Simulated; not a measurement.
# Ag3Si4Yb3GdRh3, r2SCAN: a self-consistent calculation at fixed positions

Program: an electronic-structure code (development build), plane waves with its own PAW datasets. The cell is a stack of two films. It was generated, and needn't be a real material.

## Input

Lengths are in Å, energies in eV and positions fractional. Keys for the starting density, mixing and convergence are left out.

```yaml
crystal:
  lattice:
    - [6.500267, 0.041897, 0.015369]
    - [-0.027086, -4.20133, -0.041274]
    - [0.024213, 0.100584, 10.375563]
  atoms:
    - { symbol: Ag, position: [0.71719, 0.06211, 0.072483] }
    - { symbol: Ag, position: [0.855635, 0.040363, 0.547957] }
    - { symbol: Ag, position: [0.365054, 0.007989, 0.236159] }
    - { symbol: Si, position: [0.497141, 0.072797, 0.488605] }
    - { symbol: Si, position: [0.998981, 0.088332, 0.287193] }
    - { symbol: Si, position: [0.488109, 0.556011, 0.078548] }
    - { symbol: Yb, position: [0.060107, 0.554221, 0.084696] }
    - { symbol: Yb, position: [0.675199, 0.551798, 0.326594] }
    - { symbol: Yb, position: [0.197397, 0.53548, 0.450298] }
    - { symbol: Gd, position: [0.104794, 0.188664, 0.738245] }
    - { symbol: Rh, position: [0.846913, 0.722754, 0.872521] }
    - { symbol: Rh, position: [0.328106, 0.685382, 0.868313] }
    - { symbol: Rh, position: [0.598687, 0.185109, 0.738708] }
    - { symbol: Si, position: [0.594614, 0.709883, 0.728841] }
kpoints:
  mp_grid: { grid: [3, 4, 2], shift: [0.0, 0.0, 0.5] }
magnetization:
  spin_polarized: false
scf:
  occupations: { method: fermi_dirac, width: 0.0124 }
  lower_state_search: standard
hamiltonian:
  pseudopotentials: { kind: paw }
  xc: r2scan
basis:
  ecutwfc: 500
```

## Result

- Free energy: -95371.0892 eV per cell, -6812.2207 eV per atom (its zero depends on the PAW datasets)
- Valence electrons: 214
- Spin: not polarised

Electrons near each atom are the smooth valence density's integral over a sphere (radii in Å: Ag 1.40, Si 1.40, Yb 1.40, Gd 1.40, Rh 1.40). The spheres may overlap, only waves up to 11 Å⁻¹ are summed, and the values aren't ionic charges.

| Atom | Electrons |
|---|---|
| Ag 1 | 18.21 |
| Ag 2 | 18.30 |
| Ag 3 | 18.27 |
| Si 4 | 3.38 |
| Si 5 | 3.37 |
| Si 6 | 3.35 |
| Yb 7 | 22.13 |
| Yb 8 | 22.12 |
| Yb 9 | 22.10 |
| Gd 10 | 15.92 |
| Rh 11 | 16.36 |
| Rh 12 | 16.36 |
| Rh 13 | 16.71 |
| Si 14 | 4.73 |

Long-wave Fourier components of the smooth valence density, as its integral over the cell times exp(-iG·r), in electrons:

| h k l | d, Å | Re | Im |
|---|---|---|---|
| 0 0 1 | 10.374 | 6.09 | -4.99 |
| 1 0 0 | 6.500 | 8.89 | 8.19 |
| 1 0 1 | 5.519 | -0.71 | 13.1 |
| 1 0 -1 | 5.497 | 4.91 | -5.25 |
| 0 0 2 | 5.187 | -8.93 | 9.46 |
| 0 1 0 | 4.200 | -7.21 | 8.00 |
| 1 0 2 | 4.063 | 39.0 | -14.1 |
| 1 0 -2 | 4.045 | 23.5 | 17.7 |
| 0 1 -1 | 3.920 | -9.92 | 0.00 |
| 0 1 1 | 3.867 | 11.8 | 34.1 |
| 1 -1 0 | 3.549 | -22.0 | 19.4 |
| 1 1 0 | 3.507 | -7.48 | 26.5 |
| 0 0 3 | 3.458 | -15.7 | -29.0 |
| 1 -1 1 | 3.377 | -38.0 | 4.70 |

This state isn't known to be the ground state.
